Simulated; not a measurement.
# Sb2Te4Sn, a composed functional: a self-consistent calculation at fixed positions

Program: an electronic-structure code (development build), plane waves with its own PAW datasets. The cell is a slab in vacuum. It was generated, and needn't be a real material.

## Input

Lengths are in Å, energies in eV and positions fractional. Keys for the starting density, mixing and convergence are left out.

```yaml
crystal:
  lattice:
    - [14.048587, 0.0, 0.0]
    - [0.651229, 4.254884, 0.0]
    - [0.0, 0.0, 20.1159016]
  atoms:
    - { symbol: Sb, position: [0.298801, 0.612496, 0.42255128] }
    - { symbol: Sb, position: [0.731406, 0.885309, 0.57744872] }
    - { symbol: Te, position: [0.449996, 0.025068, 0.47272122] }
    - { symbol: Te, position: [0.570027, 0.473501, 0.52781833] }
    - { symbol: Sn, position: [0.003368, 0.253424, 0.50288524] }
    - { symbol: Te, position: [0.856593, 0.830735, 0.44889998] }
    - { symbol: Te, position: [0.162341, 0.67469, 0.54759746] }
kpoints:
  mp_grid: { grid: [2, 4, 1], shift: [0.0, 0.5, 0.0] }
magnetization:
  spin_polarized: false
scf:
  occupations: { method: methfessel_paxton, width: 0.0122 }
  lower_state_search: "off"
hamiltonian:
  pseudopotentials: { kind: paw }
  xc: { exchange: rpbe, correlation: lda }
efield:
  axis: 3
  dipole_correction: true
  amplitude: 0.263
basis:
  ecutwfc: 420
```

## Result

- Free energy: -47385.5124 eV per cell, -6769.3589 eV per atom (its zero depends on the PAW datasets)
- Energy extrapolated to zero smearing: -47385.5124 eV per cell
- Valence electrons: 108
- k-points at the start of the run: 4
- Spin: not polarised

Electrons near each atom are the smooth valence density's integral over a sphere (radii in Å: Sb 1.40, Te 1.40, Sn 1.40). The spheres may overlap, only waves up to 11 Å⁻¹ are summed, and the values aren't ionic charges.

| Atom | Electrons |
|---|---|
| Sb 1 | 12.85 |
| Sb 2 | 12.82 |
| Te 3 | 14.02 |
| Te 4 | 14.00 |
| Sn 5 | 11.98 |
| Te 6 | 14.01 |
| Te 7 | 13.98 |

Long-wave Fourier components of the smooth valence density, as its integral over the cell times exp(-iG·r), in electrons:

| h k l | d, Å | Re | Im |
|---|---|---|---|
| 0 0 1 | 20.116 | -101 | -0.13 |
| 1 0 0 | 13.887 | -3.68 | 1.03 |
| 1 0 1 | 11.428 | -3.85 | 0.01 |
| 1 0 -1 | 11.428 | 10.5 | -1.80 |
| 0 0 2 | 10.058 | 82.0 | 0.10 |
| 1 0 2 | 8.146 | 9.08 | -1.03 |
| 1 0 -2 | 8.146 | -14.0 | 2.09 |
| 2 0 0 | 6.943 | -0.67 | 2.61 |
| 0 0 3 | 6.705 | -56.4 | 0.14 |
| 2 0 1 | 6.563 | 14.0 | -3.87 |
| 2 0 -1 | 6.563 | -18.4 | -0.02 |
| 1 0 3 | 6.038 | -10.1 | 1.78 |
| 1 0 -3 | 6.038 | 12.9 | -1.84 |
| 2 0 2 | 5.714 | -19.6 | 3.65 |

This state isn't known to be the ground state.
